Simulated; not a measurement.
# O16Mg4Na8Si4, a composed functional: a self-consistent calculation at fixed positions

Program: an electronic-structure code (development build), plane waves with its own PAW datasets. The cell is a slab in vacuum. It was generated, and needn't be a real material.

## Input

Lengths are in Å, energies in eV and positions fractional. Keys for the starting density, mixing and convergence are left out.

```yaml
crystal:
  lattice:
    - [6.952535, 0.0, 0.0]
    - [0.035789, 5.446843, 0.0]
    - [0.0, 0.0, 25.82345902]
  atoms:
    - { symbol: O, position: [0.72903, 0.606562, 0.33614708] }
    - { symbol: O, position: [0.69613, 0.591204, 0.55968903] }
    - { symbol: O, position: [0.238626, 0.373052, 0.44749415] }
    - { symbol: O, position: [0.213076, 0.40893, 0.65898126] }
    - { symbol: O, position: [0.281453, 0.716558, 0.32915807] }
    - { symbol: O, position: [0.265366, 0.717402, 0.52007704] }
    - { symbol: O, position: [0.7842, 0.278095, 0.42410755] }
    - { symbol: O, position: [0.758676, 0.257059, 0.63198199] }
    - { symbol: Mg, position: [0.996192, 0.185279, 0.47479213] }
    - { symbol: Mg, position: [0.014821, 0.175792, 0.66390563] }
    - { symbol: Mg, position: [0.519414, 0.814607, 0.35270018] }
    - { symbol: Mg, position: [0.487396, 0.793892, 0.5577922] }
    - { symbol: O, position: [0.943452, 0.221421, 0.33447517] }
    - { symbol: O, position: [0.953333, 0.199119, 0.54211679] }
    - { symbol: O, position: [0.451149, 0.772543, 0.43477424] }
    - { symbol: O, position: [0.448311, 0.772198, 0.64090912] }
    - { symbol: O, position: [0.565891, 0.162002, 0.34665388] }
    - { symbol: O, position: [0.569786, 0.133868, 0.55931915] }
    - { symbol: O, position: [0.073566, 0.834656, 0.4422939] }
    - { symbol: O, position: [0.060059, 0.868492, 0.65426599] }
    - { symbol: Na, position: [0.494017, 0.189453, 0.45812218] }
    - { symbol: Na, position: [0.513011, 0.160047, 0.67084193] }
    - { symbol: Na, position: [0.978283, 0.859042, 0.36206747] }
    - { symbol: Na, position: [0.000358, 0.780958, 0.55218957] }
    - { symbol: Na, position: [0.784122, 0.635905, 0.45718563] }
    - { symbol: Na, position: [0.763011, 0.649199, 0.65635874] }
    - { symbol: Na, position: [0.253511, 0.333155, 0.35247615] }
    - { symbol: Na, position: [0.256324, 0.307467, 0.55714118] }
    - { symbol: Si, position: [0.251488, 0.69469, 0.45634308] }
    - { symbol: Si, position: [0.220325, 0.680499, 0.6701997] }
    - { symbol: Si, position: [0.741856, 0.316299, 0.35813852] }
    - { symbol: Si, position: [0.752849, 0.306503, 0.56815139] }
kpoints:
  mp_grid: { grid: [3, 4, 1], shift: [0.5, 0.5, 0.0] }
magnetization:
  spin_polarized: false
scf:
  occupations: { method: fermi_dirac }
  lower_state_search: "off"
hamiltonian:
  pseudopotentials: { kind: paw }
  xc: { exchange: r2scan, correlation: pbe }
efield:
  axis: 3
  dipole_correction: true
  amplitude: -0.275
basis:
  ecutwfc: 500
```

## Result

- Free energy: -31295.7006 eV per cell, -977.9906 eV per atom (its zero depends on the PAW datasets)
- Energy extrapolated to zero smearing: -31295.4810 eV per cell
- Valence electrons: 224
- k-points at the start of the run: 6
- Spin: not polarised

Electrons near each atom are the smooth valence density's integral over a sphere (radii in Å: O 0.95, Mg 1.40, Na 1.40, Si 1.40). The spheres may overlap, only waves up to 11 Å⁻¹ are summed, and the values aren't ionic charges.

| Atom | Electrons |
|---|---|
| O 1 | 5.80 |
| O 2 | 5.93 |
| O 3 | 5.80 |
| O 4 | 5.97 |
| O 5 | 5.51 |
| O 6 | 5.94 |
| O 7 | 5.82 |
| O 8 | 5.90 |
| Mg 9 | 9.88 |
| Mg 10 | 10.16 |
| Mg 11 | 10.03 |
| Mg 12 | 10.10 |
| O 13 | 5.76 |
| O 14 | 5.94 |
| O 15 | 5.91 |
| O 16 | 5.72 |
| O 17 | 5.96 |
| O 18 | 5.91 |
| O 19 | 5.99 |
| O 20 | 5.99 |
| Na 21 | 8.55 |
| Na 22 | 8.45 |
| Na 23 | 8.55 |
| Na 24 | 8.54 |
| Na 25 | 8.44 |
| Na 26 | 8.40 |
| Na 27 | 8.40 |
| Na 28 | 8.36 |
| Si 29 | 7.76 |
| Si 30 | 6.38 |
| Si 31 | 7.29 |
| Si 32 | 7.23 |

Long-wave Fourier components of the smooth valence density, as its integral over the cell times exp(-iG·r), in electrons:

| h k l | d, Å | Re | Im |
|---|---|---|---|
| 0 0 1 | 25.823 | -168 | 2.11 |
| 0 0 2 | 12.912 | 47.5 | -1.03 |
| 0 0 3 | 8.608 | 41.3 | -1.25 |
| 1 0 0 | 6.952 | 1.07 | 0.66 |
| 1 0 1 | 6.713 | -0.77 | 3.19 |
| 1 0 -1 | 6.713 | -1.75 | -3.70 |
| 0 0 4 | 6.456 | -43.4 | 0.76 |
| 1 0 2 | 6.121 | 3.22 | -4.01 |
| 1 0 -2 | 6.121 | 1.09 | 0.29 |
| 0 1 0 | 5.447 | 2.57 | -1.62 |
| 1 0 3 | 5.409 | -7.10 | 2.24 |
| 1 0 -3 | 5.409 | -1.14 | 10.1 |
| 0 1 1 | 5.330 | 3.47 | 2.11 |
| 0 1 -1 | 5.330 | -6.58 | -0.61 |

This state isn't known to be the ground state.
